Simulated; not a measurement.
# Co2Mn2, PBE: a self-consistent calculation at fixed positions

Program: an electronic-structure code (development build), plane waves with its own PAW datasets. The cell is a known structure type with other elements put in, at an estimated volume, with no exact symmetry. It was generated, and needn't be a real material.

## Input

Lengths are in Å, energies in eV and positions fractional. Keys for the starting density, mixing and convergence are left out.

```yaml
crystal:
  lattice:
    - [0.07345616, 2.86384231, 2.90392113]
    - [3.02507138, -0.01119715, 2.89995718]
    - [2.96159487, 2.74903742, -0.14234475]
  atoms:
    - { symbol: Co, position: [0.97630698, 0.000328654, 0.019853387], spin: 2.2, spin_axis: [0.0, 0.0, 1.0] }
    - { symbol: Co, position: [0.252265831, 0.243655964, 0.255116758], spin: 2.2, spin_axis: [0.86603, 0.0, -0.5] }
    - { symbol: Mn, position: [0.499510523, 0.508529433, 0.497634197], spin: 3.31, spin_axis: [-0.86603, 0.0, -0.5] }
    - { symbol: Mn, position: [0.740055705, 0.743734759, 0.772580049], spin: 3.31, spin_axis: [0.0, 0.0, 1.0] }
kpoints:
  mp_grid: { grid: [5, 5, 5], shift: [0.5, 0.5, 0.5] }
magnetization:
  noncollinear: true
  spin_orbit: false
scf:
  occupations: { method: fermi_dirac, width: 0.046 }
hamiltonian:
  pseudopotentials: { kind: paw }
  xc: pbe
basis:
  ecutwfc: 420
```

## Result

The moments were held by a constraint that the input above leaves out: spin_locking {"lock_directions": true}.

- Free energy: -18049.1832 eV per cell, -4512.2958 eV per atom (its zero depends on the PAW datasets)
- Energy extrapolated to zero smearing: -18049.1627 eV per cell
- Valence electrons: 64
- k-points at the start of the run: 63
- Spin: spinor wavefunctions
- Total spin moment of the cell: about (-2.5, 0.0, 3.0) μB

Electrons near each atom are the smooth valence density's integral over a sphere (radii in Å: Co 1.39, Mn 1.40). The spheres may overlap, only waves up to 11 Å⁻¹ are summed, and the values aren't ionic charges. The spin moments are the program's own, under a smooth weight round each atom that overlaps its neighbours', so an atom can show some of a neighbour's spin and they needn't add up to the total.

| Atom | Electrons | Spin moment (x, y, z), μB |
|---|---|---|
| Co 1 | 16.80 | 0.01, 0.00, 1.64 |
| Co 2 | 16.85 | -0.03, 0.00, -0.02 |
| Mn 3 | 14.65 | -2.35, 0.00, -1.32 |
| Mn 4 | 14.67 | -0.03, 0.00, 2.63 |

Long-wave Fourier components of the smooth valence density, as its integral over the cell times exp(-iG·r), in electrons:

| h k l | d, Å | Re | Im |
|---|---|---|---|
| 0 1 0 | 3.390 | 2.30 | -1.64 |
| 1 0 0 | 3.378 | 1.16 | -0.29 |
| 0 0 1 | 3.351 | 3.24 | -4.14 |
| 1 1 1 | 3.331 | 1.84 | 2.92 |
| 1 1 0 | 2.974 | -0.13 | -0.07 |
| 0 1 1 | 2.958 | -0.10 | -1.02 |
| 1 0 1 | 2.812 | 0.00 | 1.84 |
| 1 0 -1 | 2.100 | 35.0 | 4.35 |
| 1 2 1 | 2.095 | 35.4 | -0.17 |
| 1 -1 0 | 2.058 | 34.7 | 1.55 |
| 0 1 -1 | 2.051 | 34.5 | 2.74 |
| 2 1 1 | 2.036 | 34.4 | 1.37 |
| 1 1 2 | 2.019 | 34.0 | -2.87 |
| 1 2 0 | 1.789 | 2.31 | 3.97 |
